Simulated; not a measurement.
# O4Zr2, PBEsol: a self-consistent calculation at fixed positions

Program: an electronic-structure code (development build), plane waves with its own PAW datasets. The cell is strained, with displaced atoms. It was generated, and needn't be a real material.

## Input

Lengths are in Å, energies in eV and positions fractional. Keys for the starting density, mixing and convergence are left out.

```yaml
crystal:
  lattice:
    - [3.5091905, 0.00040379, -0.00059655]
    - [0.00040379, 3.50929413, -0.00019336]
    - [-0.00086068, -0.00027896, 5.06506896]
  atoms:
    - { symbol: O, position: [0.99949722, 0.49311637, 0.05274095] }
    - { symbol: O, position: [0.00435905, 0.4949844, 0.55187085] }
    - { symbol: O, position: [0.50090679, 0.00669339, 0.45549072] }
    - { symbol: O, position: [0.49385176, 0.00281674, 0.94857621] }
    - { symbol: Zr, position: [0.00024373, 0.00376675, 0.99900777] }
    - { symbol: Zr, position: [0.50037471, 0.50263254, 0.49497539] }
kpoints:
  mp_grid: { grid: [5, 5, 4], shift: [0.0, 0.0, 0.5] }
magnetization:
  spin_polarized: false
scf:
  occupations: { method: fermi_dirac }
  lower_state_search: "off"
hamiltonian:
  pseudopotentials: { kind: paw }
  xc: pbesol
basis:
  ecutwfc: 420
```

## Result

- Free energy: -10499.4102 eV per cell, -1749.9017 eV per atom (its zero depends on the PAW datasets)
- Energy extrapolated to zero smearing: -10499.4102 eV per cell
- Valence electrons: 48
- k-points at the start of the run: 50
- Spin: not polarised

Electrons near each atom are the smooth valence density's integral over a sphere (radii in Å: O 0.95, Zr 1.40). The spheres may overlap, only waves up to 11 Å⁻¹ are summed, and the values aren't ionic charges.

| Atom | Electrons |
|---|---|
| O 1 | 6.07 |
| O 2 | 6.07 |
| O 3 | 6.09 |
| O 4 | 6.08 |
| Zr 5 | 12.46 |
| Zr 6 | 12.48 |

Long-wave Fourier components of the smooth valence density, as its integral over the cell times exp(-iG·r), in electrons:

| h k l | d, Å | Re | Im |
|---|---|---|---|
| 0 0 1 | 5.065 | -0.08 | -0.03 |
| 0 1 0 | 3.509 | 0.01 | -0.72 |
| 1 0 0 | 3.509 | 0.00 | -0.28 |
| 1 0 -1 | 2.885 | 11.4 | -0.10 |
| 0 1 -1 | 2.885 | 11.4 | -0.60 |
| 0 1 1 | 2.884 | 11.3 | 0.25 |
| 1 0 1 | 2.884 | 11.6 | -0.07 |
| 0 0 2 | 2.533 | 23.1 | 0.02 |
| 1 1 0 | 2.482 | -6.53 | -0.30 |
| 1 -1 0 | 2.481 | -6.53 | 0.20 |
| 1 1 -1 | 2.229 | 0.04 | -0.17 |
| 1 -1 -1 | 2.228 | 0.04 | 0.13 |
| 1 1 1 | 2.228 | 0.07 | -0.63 |
| 1 -1 1 | 2.228 | 0.06 | -0.32 |

This state isn't known to be the ground state.
